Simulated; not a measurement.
# SnMnF6, r2SCAN: a self-consistent calculation at fixed positions

Program: an electronic-structure code (development build), plane waves with its own PAW datasets. The cell is strained, with displaced atoms. It was generated, and needn't be a real material.

## Input

Lengths are in Å, energies in eV and positions fractional. Keys for the starting density, mixing and convergence are left out.

```yaml
crystal:
  lattice:
    - [2.709512, 4.693401, 0.023513]
    - [-2.643977, 4.655564, 0.070034]
    - [-0.062363, -3.069281, 4.756643]
  atoms:
    - { symbol: Sn, position: [0.059624, 0.977171, 0.001787] }
    - { symbol: Mn, position: [0.49744, 0.515899, 0.495952] }
    - { symbol: F, position: [0.437802, 0.812418, 0.269783] }
    - { symbol: F, position: [0.001736, 0.419356, 0.235273] }
    - { symbol: F, position: [0.815029, 0.036978, 0.241314] }
    - { symbol: F, position: [0.566534, 0.216604, 0.740659] }
    - { symbol: F, position: [0.973123, 0.577956, 0.739848] }
    - { symbol: F, position: [0.194876, 0.959326, 0.712324] }
kpoints:
  mp_grid: { grid: [4, 4, 4], shift: [0.0, 0.5, 0.5] }
magnetization:
  spin_polarized: false
scf:
  occupations: { method: fermi_dirac }
  lower_state_search: "off"
hamiltonian:
  pseudopotentials: { kind: paw }
  xc: r2scan
basis:
  ecutwfc: 500
```

## Result

- Free energy: -14798.4292 eV per cell, -1849.8036 eV per atom (its zero depends on the PAW datasets)
- Energy extrapolated to zero smearing: -14798.2987 eV per cell
- Valence electrons: 71
- k-points at the start of the run: 32
- Spin: not polarised

Electrons near each atom are the smooth valence density's integral over a sphere (radii in Å: Sn 1.40, Mn 1.40, F 0.96). The spheres may overlap, only waves up to 11 Å⁻¹ are summed, and the values aren't ionic charges.

| Atom | Electrons |
|---|---|
| Sn 1 | 12.26 |
| Mn 2 | 13.48 |
| F 3 | 6.73 |
| F 4 | 6.67 |
| F 5 | 6.67 |
| F 6 | 6.63 |
| F 7 | 6.67 |
| F 8 | 6.69 |

Long-wave Fourier components of the smooth valence density, as its integral over the cell times exp(-iG·r), in electrons:

| h k l | d, Å | Re | Im |
|---|---|---|---|
| 0 0 1 | 4.787 | -4.03 | -0.52 |
| 1 0 0 | 4.438 | 2.97 | -2.78 |
| 0 1 0 | 4.427 | 2.89 | 2.27 |
| 1 1 -1 | 4.418 | 4.38 | 0.08 |
| 1 1 0 | 3.953 | 18.0 | -4.33 |
| 1 0 -1 | 3.926 | 15.9 | -1.17 |
| 0 1 -1 | 3.840 | 16.2 | 0.09 |
| 0 1 1 | 2.869 | 18.7 | -1.98 |
| 1 0 1 | 2.840 | 22.4 | -1.37 |
| 1 1 -2 | 2.820 | 19.7 | -2.05 |
| 2 1 -1 | 2.710 | 2.35 | -2.47 |
| 1 -1 0 | 2.676 | 2.11 | -3.67 |
| 1 2 -1 | 2.676 | 2.51 | -1.78 |
| 1 1 1 | 2.469 | -8.83 | 0.43 |

This state isn't known to be the ground state.
